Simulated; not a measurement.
# GaYCu2, PBE: a self-consistent calculation at fixed positions

Program: an electronic-structure code (development build), plane waves with its own PAW datasets. The cell is a known structure type with other elements put in, then strained and with its atoms displaced. It was generated, and needn't be a real material.

## Input

Lengths are in Å, energies in eV and positions fractional. Keys for the starting density, mixing and convergence are left out.

```yaml
crystal:
  lattice:
    - [2.082663, 3.530736, -0.093017]
    - [-2.161504, 3.576255, 0.007966]
    - [-0.09923, -2.430028, 5.374224]
  atoms:
    - { symbol: Ga, position: [0.472611, 0.490681, 0.475894] }
    - { symbol: "Y", position: [0.998281, 0.037178, 0.011938] }
    - { symbol: Cu, position: [0.215379, 0.180616, 0.58245] }
    - { symbol: Cu, position: [0.80455, 0.82018, 0.449273] }
kpoints:
  mp_grid: { grid: [5, 5, 4], shift: [0.5, 0.0, 0.5] }
magnetization:
  spin_polarized: true
  magnetic_field: 3.56
scf:
  occupations: { method: fermi_dirac }
hamiltonian:
  pseudopotentials: { kind: paw }
  xc: pbe
basis:
  ecutwfc: 420
```

## Result

- Free energy: -20882.8687 eV per cell, -5220.7172 eV per atom (its zero depends on the PAW datasets)
- Energy extrapolated to zero smearing: -20882.8221 eV per cell
- Valence electrons: 62
- k-points at the start of the run: 50
- Spin: collinear, with every site's spin moment under 0.01 μB

Electrons near each atom are the smooth valence density's integral over a sphere (radii in Å: Ga 1.40, Y 1.40, Cu 1.40). The spheres may overlap, only waves up to 11 Å⁻¹ are summed, and the values aren't ionic charges.

| Atom | Electrons |
|---|---|
| Ga 1 | 12.31 |
| Y 2 | 8.66 |
| Cu 3 | 18.76 |
| Cu 4 | 18.80 |

Long-wave Fourier components of the smooth valence density, as its integral over the cell times exp(-iG·r), in electrons:

| h k l | d, Å | Re | Im |
|---|---|---|---|
| 0 0 1 | 5.340 | -34.6 | 0.81 |
| 0 1 0 | 3.607 | 9.43 | -2.08 |
| 1 1 -1 | 3.486 | 9.22 | -1.21 |
| 1 0 0 | 3.478 | 4.89 | -2.17 |
| 1 0 -1 | 3.354 | -4.18 | -0.03 |
| 0 1 -1 | 3.306 | -7.65 | -4.05 |
| 1 1 0 | 3.219 | -7.94 | 2.41 |
| 0 1 1 | 2.749 | 12.3 | 0.45 |
| 1 1 -2 | 2.690 | 12.6 | -0.98 |
| 0 0 2 | 2.670 | 30.5 | -1.78 |
| 1 0 1 | 2.612 | 15.9 | 1.76 |
| 1 0 -2 | 2.460 | 19.3 | 4.87 |
| 0 1 -2 | 2.382 | 20.3 | 6.36 |
| 1 1 1 | 2.351 | 20.4 | -7.99 |

This state isn't known to be the ground state.
